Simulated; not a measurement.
# I2, a composed functional: a self-consistent calculation at fixed positions

Program: an electronic-structure code (development build), plane waves with its own PAW datasets. The cell is a known structure type with other elements put in, then strained and with its atoms displaced. It was generated, and needn't be a real material.

## Input

Lengths are in Å, energies in eV and positions fractional. Keys for the starting density, mixing and convergence are left out.

```yaml
crystal:
  lattice:
    - [2.077105, 3.650411, 0.014138]
    - [-2.087701, 3.656529, -0.036545]
    - [0.08051, -0.02055, 6.762086]
  atoms:
    - { symbol: I, position: [0.266152, 0.367393, 0.234083] }
    - { symbol: I, position: [0.63905, 0.731663, 0.736928] }
kpoints:
  mp_grid: { grid: [3, 3, 2], shift: [0, 0, 0] }
magnetization:
  spin_polarized: false
scf:
  occupations: { method: fermi_dirac }
hamiltonian:
  pseudopotentials: { kind: paw }
  xc:
    exchange: pbe
    correlation: pbe
    exx: { coeff: 0.207, omega: 0.299 }
basis:
  ecutwfc: 420
```

## Result

The hybrid ran on the mesh above. Its free energy and density were then corrected to a 5×5×3 mesh, by adding the change that a PBE run showed between the two meshes.

- Free energy: -15031.5738 eV per cell, -7515.7869 eV per atom (its zero depends on the PAW datasets)
- Valence electrons: 34
- k-points at the start of the run: 10
- Spin: not polarised

Electrons near each atom are the smooth valence density's integral over a sphere (radii in Å: I 1.40). The spheres may overlap, only waves up to 11 Å⁻¹ are summed, and the values aren't ionic charges.

| Atom | Electrons |
|---|---|
| I 1 | 14.84 |
| I 2 | 14.84 |

Long-wave Fourier components of the smooth valence density, as its integral over the cell times exp(-iG·r), in electrons:

| h k l | d, Å | Re | Im |
|---|---|---|---|
| 0 0 1 | 6.761 | 0.27 | 0.02 |
| 1 1 0 | 3.653 | -15.8 | 0.21 |
| 0 1 0 | 3.622 | -9.11 | 2.93 |
| 1 0 0 | 3.613 | -8.58 | -2.63 |
| 0 0 2 | 3.380 | -21.7 | -3.99 |
| 0 1 -1 | 3.225 | 17.7 | -7.55 |
| 1 1 -1 | 3.222 | -15.7 | 1.64 |
| 1 0 1 | 3.211 | -18.1 | -7.43 |
| 1 1 1 | 3.206 | 15.4 | 1.20 |
| 1 0 -1 | 3.163 | 18.8 | 3.95 |
| 0 1 1 | 3.161 | -18.7 | 4.18 |
| 0 1 -2 | 2.501 | 6.38 | -3.43 |
| 1 0 2 | 2.491 | 5.55 | 2.89 |
| 1 1 -2 | 2.489 | 10.9 | -2.16 |

This state isn't known to be the ground state.
